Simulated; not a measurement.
# Ba4La4Zn2, PBE: a self-consistent calculation at fixed positions

Program: an electronic-structure code (development build), plane waves with its own PAW datasets. The cell is a known structure type with other elements put in, at an estimated volume. It was generated, and needn't be a real material.

## Input

Lengths are in Å, energies in eV and positions fractional. Keys for the starting density, mixing and convergence are left out.

```yaml
crystal:
  lattice:
    - [0.0, 0.0, 7.029646]
    - [7.102531, -3.609524, 3.514823]
    - [7.102531, 3.609524, -3.514823]
  atoms:
    - { symbol: Ba, position: [0.29327, 0.07086, 0.6574] }
    - { symbol: Ba, position: [0.70673, 0.92914, 0.3426] }
    - { symbol: Ba, position: [0.20673, 0.6574, 0.07086] }
    - { symbol: Ba, position: [0.79327, 0.3426, 0.92914] }
    - { symbol: La, position: [0.28871, 0.82502, 0.40244] }
    - { symbol: La, position: [0.71129, 0.17498, 0.59756] }
    - { symbol: La, position: [0.21129, 0.40244, 0.82502] }
    - { symbol: La, position: [0.78871, 0.59756, 0.17498] }
    - { symbol: Zn, position: [0.25, 0.5, 0.5] }
    - { symbol: Zn, position: [0.75, 0.5, 0.5] }
kpoints:
  mp_grid: { grid: [4, 3, 3], shift: [0.5, 0.0, 0.0] }
magnetization:
  spin_polarized: false
scf:
  occupations: { method: fermi_dirac }
  lower_state_search: "off"
hamiltonian:
  pseudopotentials: { kind: paw }
  xc: pbe
basis:
  ecutwfc: 420
```

## Result

- Free energy: -55433.5711 eV per cell, -5543.3571 eV per atom (its zero depends on the PAW datasets)
- Energy extrapolated to zero smearing: -55433.3548 eV per cell
- Valence electrons: 108
- k-points at the start of the run: 12
- Spin: not polarised

Electrons near each atom are the smooth valence density's integral over a sphere (radii in Å: Ba 1.40, La 1.40, Zn 1.40). The spheres may overlap, only waves up to 11 Å⁻¹ are summed, and the values aren't ionic charges.

| Atom | Electrons |
|---|---|
| Ba 1 | 7.43 |
| Ba 2 | 7.43 |
| Ba 3 | 7.43 |
| Ba 4 | 7.43 |
| La 5 | 8.31 |
| La 6 | 8.31 |
| La 7 | 8.31 |
| La 8 | 8.31 |
| Zn 9 | 11.51 |
| Zn 10 | 11.51 |

Long-wave Fourier components of the smooth valence density, as its integral over the cell times exp(-iG·r), in electrons:

| h k l | d, Å | Re | Im |
|---|---|---|---|
| 0 1 1 | 7.103 | 23.2 | 0.00 |
| 0 0 1 | 6.436 | -23.0 | 0.00 |
| 0 1 0 | 6.436 | -23.0 | 0.00 |
| 1 0 -2 | 4.108 | -2.94 | 0.00 |
| 1 1 1 | 4.108 | -2.94 | 0.00 |
| 1 2 0 | 4.108 | 2.94 | 0.00 |
| 1 -1 -1 | 4.108 | 2.94 | 0.00 |
| 0 1 2 | 3.959 | -20.8 | 0.00 |
| 0 2 1 | 3.959 | -20.8 | 0.00 |
| 0 1 -1 | 3.610 | -15.0 | 0.00 |
| 0 2 2 | 3.551 | -17.8 | 0.00 |
| 2 1 -1 | 3.515 | 18.7 | 0.00 |
| 0 0 2 | 3.218 | 16.9 | 0.00 |
| 0 2 0 | 3.218 | 16.9 | 0.00 |

This state isn't known to be the ground state.
